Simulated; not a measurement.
# Eu2Mo2Se8, a composed functional: a self-consistent calculation at fixed positions

Program: an electronic-structure code (development build), plane waves with its own PAW datasets. The cell is a known structure type with other elements put in, at an estimated volume. It was generated, and needn't be a real material.

## Input

Lengths are in Å, energies in eV and positions fractional. Keys for the starting density, mixing and convergence are left out.

```yaml
crystal:
  lattice:
    - [0.0, 6.738773, 0.0]
    - [6.738773, 0.0, 0.0]
    - [3.369386, 3.369386, -7.503914]
  atoms:
    - { symbol: Eu, position: [0.875, 0.625, 0.75] }
    - { symbol: Eu, position: [0.125, 0.375, 0.25] }
    - { symbol: Mo, position: [0.375, 0.125, 0.75] }
    - { symbol: Mo, position: [0.625, 0.875, 0.25] }
    - { symbol: Se, position: [0.21821, 0.34291, 0.58738] }
    - { symbol: Se, position: [0.84291, 0.19441, 0.08738] }
    - { symbol: Se, position: [0.69441, 0.06971, 0.58738] }
    - { symbol: Se, position: [0.56971, 0.71821, 0.08738] }
    - { symbol: Se, position: [0.78179, 0.65709, 0.41262] }
    - { symbol: Se, position: [0.15709, 0.80559, 0.91262] }
    - { symbol: Se, position: [0.30559, 0.93029, 0.41262] }
    - { symbol: Se, position: [0.43029, 0.28179, 0.91262] }
kpoints:
  mp_grid: { grid: [3, 3, 3], shift: [0.0, 0.0, 0.5] }
magnetization:
  spin_polarized: false
scf:
  occupations: { method: fermi_dirac, width: 0.1306 }
  lower_state_search: "off"
hamiltonian:
  pseudopotentials: { kind: paw }
  xc: { exchange: { pbe: 0.25, rpw86: 0.75 }, correlation: lda }
basis:
  ecutwfc: 420
```

## Result

- Free energy: -72095.5248 eV per cell, -6007.9604 eV per atom (its zero depends on the PAW datasets)
- Energy extrapolated to zero smearing: -72094.8800 eV per cell
- Valence electrons: 190
- k-points at the start of the run: 6
- Spin: not polarised

Electrons near each atom are the smooth valence density's integral over a sphere (radii in Å: Eu 1.40, Mo 1.40, Se 1.40). The spheres may overlap, only waves up to 11 Å⁻¹ are summed, and the values aren't ionic charges.

| Atom | Electrons |
|---|---|
| Eu 1 | 14.67 |
| Eu 2 | 14.67 |
| Mo 3 | 13.32 |
| Mo 4 | 13.32 |
| Se 5 | 15.28 |
| Se 6 | 15.28 |
| Se 7 | 15.28 |
| Se 8 | 15.28 |
| Se 9 | 15.28 |
| Se 10 | 15.28 |
| Se 11 | 15.28 |
| Se 12 | 15.28 |

Long-wave Fourier components of the smooth valence density, as its integral over the cell times exp(-iG·r), in electrons:

| h k l | d, Å | Re | Im |
|---|---|---|---|
| 0 1 1 | 6.147 | 11.1 | 0.00 |
| 1 0 1 | 6.147 | 11.1 | 0.00 |
| 0 1 0 | 6.147 | 11.1 | 0.00 |
| 1 0 0 | 6.147 | -11.1 | 0.00 |
| 1 1 0 | 4.022 | -45.7 | 0.00 |
| 1 1 2 | 4.022 | 45.7 | 0.00 |
| 1 -1 1 | 4.022 | 45.7 | 0.00 |
| 1 -1 -1 | 4.022 | -45.7 | 0.00 |
| 0 1 2 | 4.017 | -18.9 | 0.00 |
| 0 1 -1 | 4.017 | -18.9 | 0.00 |
| 1 0 2 | 4.017 | 18.9 | 0.00 |
| 1 0 -1 | 4.017 | -18.9 | 0.00 |
| 0 0 2 | 3.752 | 3.63 | 0.00 |
| 0 2 1 | 3.369 | -14.8 | 0.00 |

A later search on this cell and these settings reached a state 11 meV per atom lower, so the state above isn't the ground state.
